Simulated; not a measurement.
# OsHg2, r2SCAN +U with spin-orbit coupling: a self-consistent calculation at fixed positions

Program: an electronic-structure code (development build), plane waves with its own PAW datasets. The cell is a known structure type with other elements put in, at an estimated volume. It was generated, and needn't be a real material.

## Input

Lengths are in Å, energies in eV and positions fractional. Keys for the starting density, mixing and convergence are left out.

```yaml
crystal:
  lattice:
    - [2.298844, 3.98171, 0.0]
    - [-2.298844, 3.98171, 0.0]
    - [0.0, 0.0, 3.315833]
  atoms:
    - { symbol: Os, position: [0.0, 0.0, 0.0] }
    - { symbol: Hg, position: [0.3333, 0.3334, 0.5] }
    - { symbol: Hg, position: [0.6666, 0.6667, 0.5] }
kpoints:
  mp_grid: { grid: [5, 5, 5], shift: [0.0, 0.0, 0.0] }
magnetization:
  noncollinear: true
  spin_orbit: true
scf:
  occupations: { method: fermi_dirac, width: 0.0675 }
hamiltonian:
  pseudopotentials: { kind: paw_fr }
  xc: r2scan
  hubbard:
    projectors: all-electron-ortho-atomic
    sites: [{ species: Hg, l: d, u_eff: 8.25 }]
    double_counting: amf
basis:
  ecutwfc: 500
```

## Result

- Free energy: -38975.1046 eV per cell, -12991.7015 eV per atom (its zero depends on the PAW datasets)
- Energy extrapolated to zero smearing: -38975.0817 eV per cell
- Valence electrons: 56
- k-points at the start of the run: 27
- Spin: spinor wavefunctions, with every site's spin moment under 0.01 μB

Electrons near each atom are the smooth valence density's integral over a sphere (radii in Å: Os 1.40, Hg 1.40). The spheres may overlap, only waves up to 11 Å⁻¹ are summed, and the values aren't ionic charges.

| Atom | Electrons |
|---|---|
| Os 1 | 14.37 |
| Hg 2 | 18.72 |
| Hg 3 | 18.72 |

Eigenvalues of the Hubbard occupation matrices (spin and orbital together):

- Hg 2 5d: 0.99 0.99 0.99 0.99 0.99 0.99 0.99 0.99 1.00 1.00
- Hg 3 5d: 0.99 0.99 0.99 0.99 0.99 0.99 0.99 0.99 1.00 1.00

Long-wave Fourier components of the smooth valence density, as its integral over the cell times exp(-iG·r), in electrons:

| h k l | d, Å | Re | Im |
|---|---|---|---|
| 1 0 0 | 3.982 | -3.64 | 0.00 |
| 0 1 0 | 3.982 | -3.64 | 0.00 |
| 1 1 0 | 3.982 | -3.63 | 0.00 |
| 0 0 1 | 3.316 | -17.0 | 0.00 |
| 1 0 1 | 2.548 | 18.2 | 0.00 |
| 1 0 -1 | 2.548 | 18.2 | 0.00 |
| 0 1 1 | 2.548 | 18.2 | 0.00 |
| 0 1 -1 | 2.548 | 18.2 | 0.00 |
| 1 1 1 | 2.548 | 18.2 | 0.00 |
| 1 1 -1 | 2.548 | 18.2 | 0.00 |
| 1 -1 0 | 2.299 | 25.3 | 0.01 |
| 2 1 0 | 2.299 | 25.3 | 0.01 |
| 1 2 0 | 2.299 | 25.3 | -0.01 |
| 2 0 0 | 1.991 | -2.60 | 0.00 |

A later search on this cell and these settings reached a lower state, so the state above isn't the ground state.
